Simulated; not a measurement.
# Ba4Ca2Te2O12, r2SCAN: a self-consistent calculation at fixed positions

Program: an electronic-structure code (development build), plane waves with its own PAW datasets. The cell is a slab in vacuum. It was generated, and needn't be a real material.

## Input

Lengths are in Å, energies in eV and positions fractional. Keys for the starting density, mixing and convergence are left out.

```yaml
crystal:
  lattice:
    - [6.077762, 0.0, 0.0]
    - [3.02129, 5.191723, 0.0]
    - [0.0, 0.0, 21.798338]
  atoms:
    - { symbol: Ba, position: [0.364719, 0.369446, 0.089526] }
    - { symbol: Ba, position: [0.652901, 0.711808, 0.305188] }
    - { symbol: Ba, position: [0.026112, 0.043316, 0.194445] }
    - { symbol: Ba, position: [0.337273, 0.332586, 0.409419] }
    - { symbol: Ca, position: [0.084085, 0.016625, 0.023957] }
    - { symbol: Ca, position: [0.379083, 0.361017, 0.24807] }
    - { symbol: Te, position: [0.7111, 0.709383, 0.141601] }
    - { symbol: Te, position: [0.008084, 0.016636, 0.361624] }
    - { symbol: O, position: [0.530002, 0.553778, 0.191145] }
    - { symbol: O, position: [0.84576, 0.891693, 0.403409] }
    - { symbol: O, position: [0.8704, 0.406227, 0.083957] }
    - { symbol: O, position: [0.144796, 0.732324, 0.308] }
    - { symbol: O, position: [0.875093, 0.857907, 0.077378] }
    - { symbol: O, position: [0.151146, 0.191927, 0.31348] }
    - { symbol: O, position: [0.528604, 0.993928, 0.193648] }
    - { symbol: O, position: [0.83624, 0.350624, 0.41989] }
    - { symbol: O, position: [0.40081, 0.842951, 0.085401] }
    - { symbol: O, position: [0.694659, 0.175638, 0.315585] }
    - { symbol: O, position: [0.972949, 0.546894, 0.190937] }
    - { symbol: O, position: [0.332918, 0.881239, 0.415768] }
kpoints:
  mp_grid: { grid: [4, 4, 1], shift: [0.0, 0.0, 0.0] }
magnetization:
  spin_polarized: false
scf:
  occupations: { method: fermi_dirac }
  lower_state_search: "off"
hamiltonian:
  pseudopotentials: { kind: paw }
  xc: r2scan
basis:
  ecutwfc: 500
```

## Result

- Free energy: -48324.7898 eV per cell, -2416.2395 eV per atom (its zero depends on the PAW datasets)
- Energy extrapolated to zero smearing: -48324.6945 eV per cell
- Valence electrons: 164
- k-points at the start of the run: 10
- Spin: not polarised

Electrons near each atom are the smooth valence density's integral over a sphere (radii in Å: Ba 1.40, Ca 1.40, Te 1.40, O 0.95). The spheres may overlap, only waves up to 11 Å⁻¹ are summed, and the values aren't ionic charges.

| Atom | Electrons |
|---|---|
| Ba 1 | 7.32 |
| Ba 2 | 7.34 |
| Ba 3 | 7.33 |
| Ba 4 | 7.32 |
| Ca 5 | 8.53 |
| Ca 6 | 8.70 |
| Te 7 | 15.16 |
| Te 8 | 15.33 |
| O 9 | 5.71 |
| O 10 | 5.82 |
| O 11 | 5.67 |
| O 12 | 5.79 |
| O 13 | 5.62 |
| O 14 | 5.72 |
| O 15 | 5.79 |
| O 16 | 5.48 |
| O 17 | 5.69 |
| O 18 | 5.78 |
| O 19 | 5.88 |
| O 20 | 5.55 |

Long-wave Fourier components of the smooth valence density, as its integral over the cell times exp(-iG·r), in electrons:

| h k l | d, Å | Re | Im |
|---|---|---|---|
| 0 0 1 | 21.798 | 9.22 | -116 |
| 0 0 2 | 10.899 | -20.8 | -1.62 |
| 0 0 3 | 7.266 | 9.28 | -36.8 |
| 0 0 4 | 5.450 | -31.6 | -4.78 |
| 1 0 0 | 5.253 | 11.5 | 5.02 |
| 1 1 0 | 5.237 | 5.15 | -9.09 |
| 0 1 0 | 5.192 | 15.1 | 6.26 |
| 1 0 1 | 5.107 | 1.21 | 1.70 |
| 1 0 -1 | 5.107 | -9.80 | 8.89 |
| 1 1 1 | 5.093 | -14.1 | -7.47 |
| 1 1 -1 | 5.093 | -7.98 | -6.90 |
| 0 1 1 | 5.051 | -2.04 | 5.59 |
| 0 1 -1 | 5.051 | -11.9 | 18.2 |
| 1 0 2 | 4.732 | 20.7 | 11.9 |

This state isn't known to be the ground state.
